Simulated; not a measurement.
# Rh4Si4Nb4, a composed functional: a self-consistent calculation at fixed positions

Program: an electronic-structure code (development build), plane waves with its own PAW datasets. The cell is strained, with displaced atoms. It was generated, and needn't be a real material.

## Input

Lengths are in Å, energies in eV and positions fractional. Keys for the starting density, mixing and convergence are left out.

```yaml
crystal:
  lattice:
    - [6.469353, 0.031038, 0.130147]
    - [0.018221, 3.788438, -0.056679]
    - [0.14866, -0.110283, 7.647904]
  atoms:
    - { symbol: Rh, position: [0.175572, 0.272727, 0.584365] }
    - { symbol: Rh, position: [0.384701, 0.727554, 0.038897] }
    - { symbol: Rh, position: [0.633826, 0.233777, 0.920996] }
    - { symbol: Rh, position: [0.846345, 0.764484, 0.456999] }
    - { symbol: Si, position: [0.740345, 0.258359, 0.627851] }
    - { symbol: Si, position: [0.737806, 0.683599, 0.144469] }
    - { symbol: Si, position: [0.212501, 0.289706, 0.904339] }
    - { symbol: Si, position: [0.178189, 0.678661, 0.400828] }
    - { symbol: Nb, position: [0.985323, 0.273179, 0.166164] }
    - { symbol: Nb, position: [0.512256, 0.772372, 0.686619] }
    - { symbol: Nb, position: [0.537846, 0.223844, 0.377888] }
    - { symbol: Nb, position: [0.024086, 0.805899, 0.851888] }
kpoints:
  mp_grid: { grid: [3, 5, 3], shift: [0.0, 0.0, 0.0] }
magnetization:
  spin_polarized: false
scf:
  occupations: { method: fermi_dirac }
  lower_state_search: "off"
hamiltonian:
  pseudopotentials: { kind: paw }
  xc:
    exchange: { pbe: { weight: 1.0, kappa: 1.239, mu: 0.1985 } }
    correlation: pbe
basis:
  ecutwfc: 420
```

## Result

- Free energy: -46277.8615 eV per cell, -3856.4885 eV per atom (its zero depends on the PAW datasets)
- Energy extrapolated to zero smearing: -46277.7314 eV per cell
- Valence electrons: 136
- k-points at the start of the run: 23
- Spin: not polarised

Electrons near each atom are the smooth valence density's integral over a sphere (radii in Å: Rh 1.40, Si 1.40, Nb 1.40). The spheres may overlap, only waves up to 11 Å⁻¹ are summed, and the values aren't ionic charges.

| Atom | Electrons |
|---|---|
| Rh 1 | 16.60 |
| Rh 2 | 16.51 |
| Rh 3 | 16.53 |
| Rh 4 | 16.76 |
| Si 5 | 4.33 |
| Si 6 | 3.96 |
| Si 7 | 4.44 |
| Si 8 | 4.09 |
| Nb 9 | 11.53 |
| Nb 10 | 11.50 |
| Nb 11 | 11.33 |
| Nb 12 | 11.55 |

Long-wave Fourier components of the smooth valence density, as the integral over the cell of the density times exp(-iG·r), in electrons:

| h k l | d, Å | Re | Im |
|---|---|---|---|
| 0 0 1 | 7.641 | 0.09 | 9.10 |
| 1 0 0 | 6.465 | -4.23 | 3.38 |
| 1 0 1 | 5.035 | -5.06 | -7.38 |
| 1 0 -1 | 4.841 | -15.8 | 1.26 |
| 0 0 2 | 3.820 | 23.8 | 3.11 |
| 0 1 0 | 3.787 | 0.94 | -0.74 |
| 0 1 -1 | 3.434 | 2.90 | -1.39 |
| 0 1 1 | 3.354 | -3.95 | 6.00 |
| 1 0 2 | 3.348 | -23.4 | -4.44 |
| 1 1 0 | 3.283 | -1.47 | 4.45 |
| 1 -1 0 | 3.253 | -0.14 | 4.32 |
| 1 0 -2 | 3.233 | 14.9 | 3.05 |
| 2 0 0 | 3.233 | 12.6 | -6.01 |
| 1 -1 1 | 3.043 | -24.4 | 7.27 |

This state isn't known to be the ground state.
